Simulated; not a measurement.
# C3OH8, PBE: a self-consistent calculation at fixed positions

Program: an electronic-structure code (development build), plane waves with its own PAW datasets. The system is an isolated atom, molecule or cluster in a periodic box.

## Input

Lengths are in Å, energies in eV and positions fractional. Keys for the starting density, mixing and convergence are left out.

```yaml
crystal:
  lattice:
    - [12.375029, 0.0, 0.0]
    - [0.0, 10.80417, 0.0]
    - [0.0, 0.0, 9.604455]
  atoms:
    - { symbol: C, position: [0.375328557, 0.436946531, 0.445092466] }
    - { symbol: O, position: [0.463038247, 0.522790348, 0.444417376] }
    - { symbol: C, position: [0.556496224, 0.476625388, 0.516145208] }
    - { symbol: C, position: [0.634187051, 0.562757935, 0.512393182] }
    - { symbol: H, position: [0.365990327, 0.404556701, 0.544141488] }
    - { symbol: H, position: [0.400869508, 0.348297702, 0.391804399] }
    - { symbol: H, position: [0.304085554, 0.46791799, 0.405236937] }
    - { symbol: H, position: [0.574363172, 0.390583538, 0.456524891] }
    - { symbol: H, position: [0.532800074, 0.44978986, 0.608195601] }
    - { symbol: H, position: [0.695914446, 0.540612194, 0.57008302] }
    - { symbol: H, position: [0.675798068, 0.579691967, 0.407719414] }
    - { symbol: H, position: [0.611400869, 0.651702298, 0.545091146] }
kpoints:
  mp_grid: { grid: [1, 1, 1], shift: [0.0, 0.0, 0.0] }
magnetization:
  spin_polarized: false
scf:
  occupations: { method: fermi_dirac }
  lower_state_search: "off"
hamiltonian:
  pseudopotentials: { kind: paw }
  xc: pbe
basis:
  ecutwfc: 420
```

## Result

- Free energy: -1446.3278 eV per cell, -120.5273 eV per atom (its zero depends on the PAW datasets)
- Energy extrapolated to zero smearing: -1446.3278 eV per cell
- Valence electrons: 26
- k-points at the start of the run: 1
- Spin: not polarised

Electrons near each atom are the smooth valence density's integral over a sphere (radii in Å: C 1.06, O 0.95, H 0.66). The spheres may overlap, only waves up to 11 Å⁻¹ are summed, and the values aren't ionic charges.

| Atom | Electrons |
|---|---|
| C 1 | 4.86 |
| O 2 | 5.94 |
| C 3 | 5.17 |
| C 4 | 5.08 |
| H 5 | 0.99 |
| H 6 | 0.84 |
| H 7 | 0.97 |
| H 8 | 0.87 |
| H 9 | 1.05 |
| H 10 | 1.04 |
| H 11 | 0.82 |
| H 12 | 0.93 |

Long-wave Fourier components of the smooth valence density, as its integral over the cell times exp(-iG·r), in electrons:

| h k l | d, Å | Re | Im |
|---|---|---|---|
| 1 0 0 | 12.375 | -19.8 | 0.96 |
| 0 1 0 | 10.804 | -23.0 | -0.56 |
| 0 0 1 | 9.604 | -23.3 | -3.06 |
| 1 1 0 | 8.139 | 14.2 | -0.13 |
| 1 -1 0 | 8.139 | 21.1 | -1.45 |
| 1 0 1 | 7.587 | 15.4 | 1.25 |
| 1 0 -1 | 7.587 | 20.2 | -3.49 |
| 0 1 1 | 7.178 | 19.9 | 3.02 |
| 0 1 -1 | 7.178 | 21.3 | -2.36 |
| 1 1 1 | 6.209 | -10.3 | -1.22 |
| 1 1 -1 | 6.209 | -15.3 | 2.14 |
| 1 -1 1 | 6.209 | -17.2 | -1.13 |
| 1 -1 -1 | 6.209 | -20.6 | 3.88 |
| 2 0 0 | 6.188 | 7.12 | -0.66 |

This state isn't known to be the ground state.
